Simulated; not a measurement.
# P8Rb6, r2SCAN: a self-consistent calculation at fixed positions

Program: an electronic-structure code (development build), plane waves with its own PAW datasets. The cell is a known structure type with other elements put in, then strained and with its atoms displaced. It was generated, and needn't be a real material.

## Input

Lengths are in Å, energies in eV and positions fractional. Keys for the starting density, mixing and convergence are left out.

```yaml
crystal:
  lattice:
    - [-4.622604, 4.519517, 4.451465]
    - [4.513492, -4.51911, 4.341946]
    - [4.677108, 4.573614, -4.451058]
  atoms:
    - { symbol: P, position: [0.148008, 0.159884, 0.1584] }
    - { symbol: P, position: [0.84137, 0.509801, 0.009588] }
    - { symbol: P, position: [0.512274, 0.000702, 0.338888] }
    - { symbol: P, position: [0.991904, 0.838859, 0.499662] }
    - { symbol: P, position: [0.332882, 0.499558, 0.995095] }
    - { symbol: P, position: [0.675792, 0.664264, 0.674185] }
    - { symbol: P, position: [0.998108, 0.322538, 0.497168] }
    - { symbol: P, position: [0.50615, 0.005921, 0.842758] }
    - { symbol: Rb, position: [0.24419, 0.624678, 0.366854] }
    - { symbol: Rb, position: [0.368407, 0.243551, 0.620033] }
    - { symbol: Rb, position: [0.754301, 0.875259, 0.120268] }
    - { symbol: Rb, position: [0.122661, 0.758834, 0.883542] }
    - { symbol: Rb, position: [0.625675, 0.377307, 0.247212] }
    - { symbol: Rb, position: [0.878387, 0.128226, 0.754861] }
kpoints:
  mp_grid: { grid: [3, 3, 3], shift: [0.0, 0.0, 0.5] }
magnetization:
  spin_polarized: false
scf:
  occupations: { method: fermi_dirac }
  lower_state_search: "off"
hamiltonian:
  pseudopotentials: { kind: paw }
  xc: r2scan
basis:
  ecutwfc: 500
```

## Result

- Free energy: -25728.1382 eV per cell, -1837.7242 eV per atom (its zero depends on the PAW datasets)
- Energy extrapolated to zero smearing: -25727.9222 eV per cell
- Valence electrons: 94
- k-points at the start of the run: 14
- Spin: not polarised

Electrons near each atom are the smooth valence density's integral over a sphere (radii in Å: P 1.39, Rb 1.40). The spheres may overlap, only waves up to 11 Å⁻¹ are summed, and the values aren't ionic charges.

| Atom | Electrons |
|---|---|
| P 1 | 4.04 |
| P 2 | 4.03 |
| P 3 | 4.01 |
| P 4 | 4.02 |
| P 5 | 4.01 |
| P 6 | 4.01 |
| P 7 | 4.00 |
| P 8 | 4.01 |
| Rb 9 | 7.58 |
| Rb 10 | 7.59 |
| Rb 11 | 7.61 |
| Rb 12 | 7.59 |
| Rb 13 | 7.59 |
| Rb 14 | 7.60 |

Long-wave Fourier components of the smooth valence density, as its integral over the cell times exp(-iG·r), in electrons:

| h k l | d, Å | Re | Im |
|---|---|---|---|
| 0 0 1 | 6.502 | 1.34 | -0.61 |
| 1 0 -1 | 6.431 | 0.39 | 0.38 |
| 1 -1 0 | 6.425 | 0.95 | -0.08 |
| 1 0 0 | 6.321 | 1.67 | 0.77 |
| 0 1 -1 | 6.319 | -0.62 | 0.20 |
| 0 1 0 | 6.276 | 1.00 | -0.14 |
| 1 -1 -1 | 4.594 | -0.28 | -0.92 |
| 1 -1 1 | 4.546 | 0.13 | 0.81 |
| 1 1 -1 | 4.396 | 0.14 | 1.04 |
| 1 0 -2 | 3.762 | -2.80 | -10.4 |
| 2 -1 -1 | 3.733 | -3.55 | 10.6 |
| 0 1 -2 | 3.727 | 4.36 | 9.82 |
| 0 1 1 | 3.700 | 3.18 | 11.7 |
| 2 -1 0 | 3.698 | -1.91 | 10.7 |

This state isn't known to be the ground state.
